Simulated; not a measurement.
# Ca4Nb4Ag4, r2SCAN: a self-consistent calculation at fixed positions

Program: an electronic-structure code (development build), plane waves with its own PAW datasets. The cell is a known structure type with other elements put in, then strained and with its atoms displaced. It was generated, and needn't be a real material.

## Input

Lengths are in Å, energies in eV and positions fractional. Keys for the starting density, mixing and convergence are left out.

```yaml
crystal:
  lattice:
    - [7.539042, -0.012365, 0.033235]
    - [-0.007363, 4.40501, 0.104341]
    - [0.036189, 0.190792, 7.950385]
  atoms:
    - { symbol: Ca, position: [0.020688, 0.255839, 0.706481] }
    - { symbol: Ca, position: [0.496915, 0.752564, 0.201558] }
    - { symbol: Ca, position: [0.513634, 0.270347, 0.798912] }
    - { symbol: Ca, position: [0.986522, 0.76467, 0.291984] }
    - { symbol: Nb, position: [0.257079, 0.231466, 0.388553] }
    - { symbol: Nb, position: [0.239385, 0.758023, 0.893389] }
    - { symbol: Nb, position: [0.762744, 0.252458, 0.104464] }
    - { symbol: Nb, position: [0.74301, 0.755352, 0.61116] }
    - { symbol: Ag, position: [0.14925, 0.235143, 0.056428] }
    - { symbol: Ag, position: [0.352022, 0.762021, 0.566475] }
    - { symbol: Ag, position: [0.648299, 0.235017, 0.423493] }
    - { symbol: Ag, position: [0.850339, 0.746766, 0.936096] }
kpoints:
  mp_grid: { grid: [3, 4, 3], shift: [0.5, 0.5, 0.0] }
magnetization:
  spin_polarized: false
scf:
  occupations: { method: fermi_dirac }
  lower_state_search: "off"
hamiltonian:
  pseudopotentials: { kind: paw }
  xc: r2scan
basis:
  ecutwfc: 500
```

## Result

- Free energy: -55946.7360 eV per cell, -4662.2280 eV per atom (its zero depends on the PAW datasets)
- Energy extrapolated to zero smearing: -55946.4723 eV per cell
- Valence electrons: 168
- k-points at the start of the run: 18
- Spin: not polarised

Electrons near each atom are the smooth valence density's integral over a sphere (radii in Å: Ca 1.40, Nb 1.40, Ag 1.40). The spheres may overlap, only waves up to 11 Å⁻¹ are summed, and the values aren't ionic charges.

| Atom | Electrons |
|---|---|
| Ca 1 | 8.57 |
| Ca 2 | 8.57 |
| Ca 3 | 8.56 |
| Ca 4 | 8.57 |
| Nb 5 | 11.22 |
| Nb 6 | 11.26 |
| Nb 7 | 11.29 |
| Nb 8 | 11.20 |
| Ag 9 | 18.35 |
| Ag 10 | 18.31 |
| Ag 11 | 18.30 |
| Ag 12 | 18.35 |

Long-wave Fourier components of the smooth valence density, as its integral over the cell times exp(-iG·r), in electrons:

| h k l | d, Å | Re | Im |
|---|---|---|---|
| 0 0 1 | 7.943 | 2.20 | -0.16 |
| 1 0 0 | 7.539 | 0.36 | 0.23 |
| 1 0 1 | 5.493 | 31.0 | 1.35 |
| 1 0 -1 | 5.444 | 27.0 | -0.40 |
| 0 1 0 | 4.401 | 5.10 | 0.16 |
| 0 0 2 | 3.972 | 24.2 | 2.16 |
| 0 1 1 | 3.930 | -21.6 | -3.37 |
| 1 -1 0 | 3.807 | 1.09 | -2.16 |
| 1 1 0 | 3.795 | -0.61 | -2.58 |
| 0 1 -1 | 3.774 | 16.6 | 1.94 |
| 2 0 0 | 3.769 | -24.2 | -1.24 |
| 1 0 2 | 3.527 | -1.93 | -2.00 |
| 1 0 -2 | 3.501 | 4.64 | -1.38 |
| 1 1 1 | 3.487 | -13.2 | -2.30 |

This state isn't known to be the ground state.
